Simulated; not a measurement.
# W2Cu6, PBE: a self-consistent calculation at fixed positions

Program: an electronic-structure code (development build), plane waves with its own PAW datasets. The cell is a known structure type with other elements put in, then strained and with its atoms displaced. It was generated, and needn't be a real material.

## Input

Lengths are in Å, energies in eV and positions fractional. Keys for the starting density, mixing and convergence are left out.

```yaml
crystal:
  lattice:
    - [5.700926, 0.175384, 0.055511]
    - [-2.698576, 4.643606, -0.089615]
    - [0.044282, -0.056981, 4.423657]
  atoms:
    - { symbol: W, position: [0.338149, 0.679809, 0.259447] }
    - { symbol: W, position: [0.666285, 0.330307, 0.736661] }
    - { symbol: Cu, position: [0.835684, 0.655176, 0.251201] }
    - { symbol: Cu, position: [0.172436, 0.83922, 0.745504] }
    - { symbol: Cu, position: [0.329977, 0.1673, 0.260182] }
    - { symbol: Cu, position: [0.172657, 0.342376, 0.748597] }
    - { symbol: Cu, position: [0.839162, 0.164871, 0.262349] }
    - { symbol: Cu, position: [0.6735, 0.836976, 0.737899] }
kpoints:
  mp_grid: { grid: [4, 4, 4], shift: [0.0, 0.5, 0.5] }
magnetization:
  spin_polarized: false
scf:
  occupations: { method: fermi_dirac }
  lower_state_search: "off"
hamiltonian:
  pseudopotentials: { kind: paw }
  xc: pbe
basis:
  ecutwfc: 420
```

## Result

- Free energy: -60516.2752 eV per cell, -7564.5344 eV per atom (its zero depends on the PAW datasets)
- Energy extrapolated to zero smearing: -60516.1633 eV per cell
- Valence electrons: 142
- k-points at the start of the run: 32
- Spin: not polarised

Electrons near each atom are the smooth valence density's integral over a sphere (radii in Å: W 1.40, Cu 1.40). The spheres may overlap, only waves up to 11 Å⁻¹ are summed, and the values aren't ionic charges.

| Atom | Electrons |
|---|---|
| W 1 | 12.08 |
| W 2 | 12.09 |
| Cu 3 | 18.55 |
| Cu 4 | 18.58 |
| Cu 5 | 18.60 |
| Cu 6 | 18.54 |
| Cu 7 | 18.58 |
| Cu 8 | 18.59 |

Long-wave Fourier components of the smooth valence density, as its integral over the cell times exp(-iG·r), in electrons:

| h k l | d, Å | Re | Im |
|---|---|---|---|
| 1 0 0 | 5.017 | 6.52 | -0.73 |
| 1 -1 0 | 4.744 | 5.50 | -0.29 |
| 0 1 0 | 4.723 | 6.42 | -0.30 |
| 0 0 1 | 4.422 | -5.84 | 0.01 |
| 1 0 1 | 3.324 | 12.8 | -2.09 |
| 1 0 -1 | 3.310 | -11.5 | 0.18 |
| 1 -1 1 | 3.286 | -12.6 | -0.21 |
| 0 1 -1 | 3.272 | 11.2 | 0.24 |
| 1 -1 -1 | 3.186 | 13.0 | -1.11 |
| 0 1 1 | 3.186 | -13.8 | 1.12 |
| 2 -1 0 | 2.846 | -14.8 | 0.30 |
| 1 1 0 | 2.832 | -14.9 | -0.79 |
| 1 -2 0 | 2.684 | -14.9 | 2.49 |
| 2 0 0 | 2.509 | -47.0 | 2.15 |

This state isn't known to be the ground state.
